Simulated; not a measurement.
# Br8C2Pd, a composed functional: a self-consistent calculation at fixed positions

Program: an electronic-structure code (development build), plane waves with its own PAW datasets. The cell is a known structure type with other elements put in, at an estimated volume. It was generated, and needn't be a real material.

## Input

Lengths are in Å, energies in eV and positions fractional. Keys for the starting density, mixing and convergence are left out.

```yaml
crystal:
  lattice:
    - [6.155703, 3.838113, 0.0]
    - [6.155703, -3.838113, 0.0]
    - [0.640715, 0.0, -6.803444]
  atoms:
    - { symbol: Br, position: [0.16089, 0.16089, 0.351] }
    - { symbol: Br, position: [0.83911, 0.83911, 0.649] }
    - { symbol: Br, position: [0.33302, 0.8962, 0.85226] }
    - { symbol: Br, position: [0.1038, 0.66698, 0.14774] }
    - { symbol: Br, position: [0.66698, 0.1038, 0.14774] }
    - { symbol: Br, position: [0.8962, 0.33302, 0.85226] }
    - { symbol: Br, position: [0.38771, 0.38771, 0.6865] }
    - { symbol: Br, position: [0.61229, 0.61229, 0.3135] }
    - { symbol: C, position: [0.20874, 0.20874, 0.6603] }
    - { symbol: C, position: [0.79126, 0.79126, 0.3397] }
    - { symbol: Pd, position: [0.0, 0.0, 0.0] }
kpoints:
  mp_grid: { grid: [3, 3, 3], shift: [0.0, 0.0, 0.0] }
magnetization:
  spin_polarized: false
scf:
  occupations: { method: fermi_dirac }
  lower_state_search: "off"
hamiltonian:
  pseudopotentials: { kind: paw }
  xc:
    exchange: { pbe: { weight: 1.0, kappa: 0.993, mu: 0.2369 } }
    correlation: pbe
basis:
  ecutwfc: 420
```

## Result

- Free energy: -29848.0453 eV per cell, -2713.4587 eV per atom (its zero depends on the PAW datasets)
- Energy extrapolated to zero smearing: -29847.9368 eV per cell
- Valence electrons: 82
- k-points at the start of the run: 10
- Spin: not polarised

Electrons near each atom are the smooth valence density's integral over a sphere (radii in Å: Br 1.40, C 1.06, Pd 1.40). The spheres may overlap, only waves up to 11 Å⁻¹ are summed, and the values aren't ionic charges.

| Atom | Electrons |
|---|---|
| Br 1 | 5.93 |
| Br 2 | 5.93 |
| Br 3 | 6.05 |
| Br 4 | 6.05 |
| Br 5 | 6.05 |
| Br 6 | 6.05 |
| Br 7 | 5.92 |
| Br 8 | 5.92 |
| C 9 | 3.13 |
| C 10 | 3.13 |
| Pd 11 | 17.55 |

Long-wave Fourier components of the smooth valence density, as its integral over the cell times exp(-iG·r), in electrons:

| h k l | d, Å | Re | Im |
|---|---|---|---|
| 0 0 1 | 6.803 | 15.0 | 0.00 |
| 0 1 0 | 6.506 | 18.7 | 0.00 |
| 1 0 0 | 6.506 | 18.7 | 0.00 |
| 1 1 0 | 6.129 | 9.91 | 0.00 |
| 0 1 1 | 4.823 | 21.8 | 0.00 |
| 1 0 1 | 4.823 | 21.8 | 0.00 |
| 1 1 1 | 4.782 | 22.8 | 0.00 |
| 0 1 -1 | 4.589 | 9.31 | 0.00 |
| 1 0 -1 | 4.589 | 9.31 | 0.00 |
| 1 1 -1 | 4.355 | 18.3 | 0.00 |
| 1 -1 0 | 3.838 | 20.0 | 0.00 |
| 1 2 0 | 3.607 | 4.58 | 0.00 |
| 2 1 0 | 3.607 | 4.58 | 0.00 |
| 0 0 2 | 3.402 | -0.05 | 0.00 |

This state isn't known to be the ground state.
